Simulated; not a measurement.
# HgY, PBE: a self-consistent calculation at fixed positions

Program: an electronic-structure code (development build), plane waves with its own PAW datasets. The cell is strained, with displaced atoms. It was generated, and needn't be a real material.

## Input

Lengths are in Å, energies in eV and positions fractional. Keys for the starting density, mixing and convergence are left out.

```yaml
crystal:
  lattice:
    - [3.718354, -0.034111, 0.0331]
    - [-0.034111, 3.707113, 0.018699]
    - [0.0331, 0.018699, 3.753804]
  atoms:
    - { symbol: Hg, position: [0.049611, 0.009793, 0.014709] }
    - { symbol: "Y", position: [0.551459, 0.497678, 0.454286] }
kpoints:
  mp_grid: { grid: [5, 5, 5], shift: [0.5, 0.5, 0.5] }
magnetization:
  spin_polarized: false
scf:
  occupations: { method: fermi_dirac }
  lower_state_search: "off"
hamiltonian:
  pseudopotentials: { kind: paw }
  xc: pbe
basis:
  ecutwfc: 420
```

## Result

- Free energy: -17663.1638 eV per cell, -8831.5819 eV per atom (its zero depends on the PAW datasets)
- Energy extrapolated to zero smearing: -17663.1321 eV per cell
- Valence electrons: 31
- k-points at the start of the run: 63
- Spin: not polarised

Electrons near each atom are the smooth valence density's integral over a sphere (radii in Å: Hg 1.40, Y 1.40). The spheres may overlap, only waves up to 11 Å⁻¹ are summed, and the values aren't ionic charges.

| Atom | Electrons |
|---|---|
| Hg 1 | 18.69 |
| Y 2 | 8.80 |

Long-wave Fourier components of the smooth valence density, as its integral over the cell times exp(-iG·r), in electrons:

| h k l | d, Å | Re | Im |
|---|---|---|---|
| 0 0 1 | 3.753 | 8.37 | -3.22 |
| 1 0 0 | 3.717 | 7.77 | -2.42 |
| 0 1 0 | 3.707 | 8.10 | -0.99 |
| 1 0 1 | 2.665 | 14.7 | -4.56 |
| 0 1 1 | 2.651 | 15.2 | -0.39 |
| 1 -1 0 | 2.649 | 14.9 | -4.22 |
| 0 1 -1 | 2.624 | 15.2 | -0.84 |
| 1 0 -1 | 2.618 | 14.3 | -4.88 |
| 1 1 0 | 2.601 | 14.3 | -5.28 |
| 1 -1 1 | 2.170 | 4.77 | -2.74 |
| 1 -1 -1 | 2.159 | 5.76 | 0.62 |
| 1 1 1 | 2.158 | 4.31 | -3.78 |
| 1 1 -1 | 2.118 | 5.34 | -0.49 |
| 0 0 2 | 1.877 | 8.88 | 0.06 |

This state isn't known to be the ground state.
